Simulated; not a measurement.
# DyBi, PBE: a self-consistent calculation at fixed positions

Program: an electronic-structure code (development build), plane waves with its own PAW datasets. The cell is a known structure type with other elements put in, then strained and with its atoms displaced. It was generated, and needn't be a real material.

## Input

Lengths are in Å, energies in eV and positions fractional. Keys for the starting density, mixing and convergence are left out.

```yaml
crystal:
  lattice:
    - [3.684216, 0.006991, -0.0393]
    - [0.006991, 3.718516, 0.020399]
    - [-0.0393, 0.020399, 3.869166]
  atoms:
    - { symbol: Dy, position: [0.486471, 0.496227, 0.488649] }
    - { symbol: Bi, position: [0.935119, 0.014912, 0.93891] }
kpoints:
  mp_grid: { grid: [5, 5, 5], shift: [0.5, 0.0, 0.0] }
magnetization:
  spin_polarized: false
scf:
  occupations: { method: fermi_dirac }
  lower_state_search: "off"
hamiltonian:
  pseudopotentials: { kind: paw }
  xc: pbe
basis:
  ecutwfc: 420
```

## Result

- Free energy: -22999.5969 eV per cell, -11499.7985 eV per atom (its zero depends on the PAW datasets)
- Energy extrapolated to zero smearing: -22999.2229 eV per cell
- Valence electrons: 35
- k-points at the start of the run: 63
- Spin: not polarised

Electrons near each atom are the smooth valence density's integral over a sphere (radii in Å: Dy 1.40, Bi 1.40). The spheres may overlap, only waves up to 11 Å⁻¹ are summed, and the values aren't ionic charges.

| Atom | Electrons |
|---|---|
| Dy 1 | 18.00 |
| Bi 2 | 13.06 |

Long-wave Fourier components of the smooth valence density, as its integral over the cell times exp(-iG·r), in electrons:

| h k l | d, Å | Re | Im |
|---|---|---|---|
| 0 0 1 | 3.868 | -5.47 | 2.73 |
| 0 1 0 | 3.718 | -4.79 | -1.26 |
| 1 0 0 | 3.684 | -5.50 | 2.64 |
| 1 0 -1 | 2.696 | 18.7 | 0.33 |
| 0 1 1 | 2.695 | 18.3 | 3.10 |
| 0 1 -1 | 2.666 | 17.7 | -3.69 |
| 1 0 1 | 2.640 | 16.1 | 6.59 |
| 1 1 0 | 2.622 | 17.8 | 3.31 |
| 1 -1 0 | 2.612 | 17.2 | 3.90 |
| 1 -1 -1 | 2.187 | -4.67 | 0.69 |
| 1 1 -1 | 2.178 | -4.64 | -0.70 |
| 1 1 1 | 2.163 | -5.64 | 1.45 |
| 1 -1 1 | 2.143 | -6.34 | 2.48 |
| 0 0 2 | 1.934 | 11.1 | 3.95 |

This state isn't known to be the ground state.
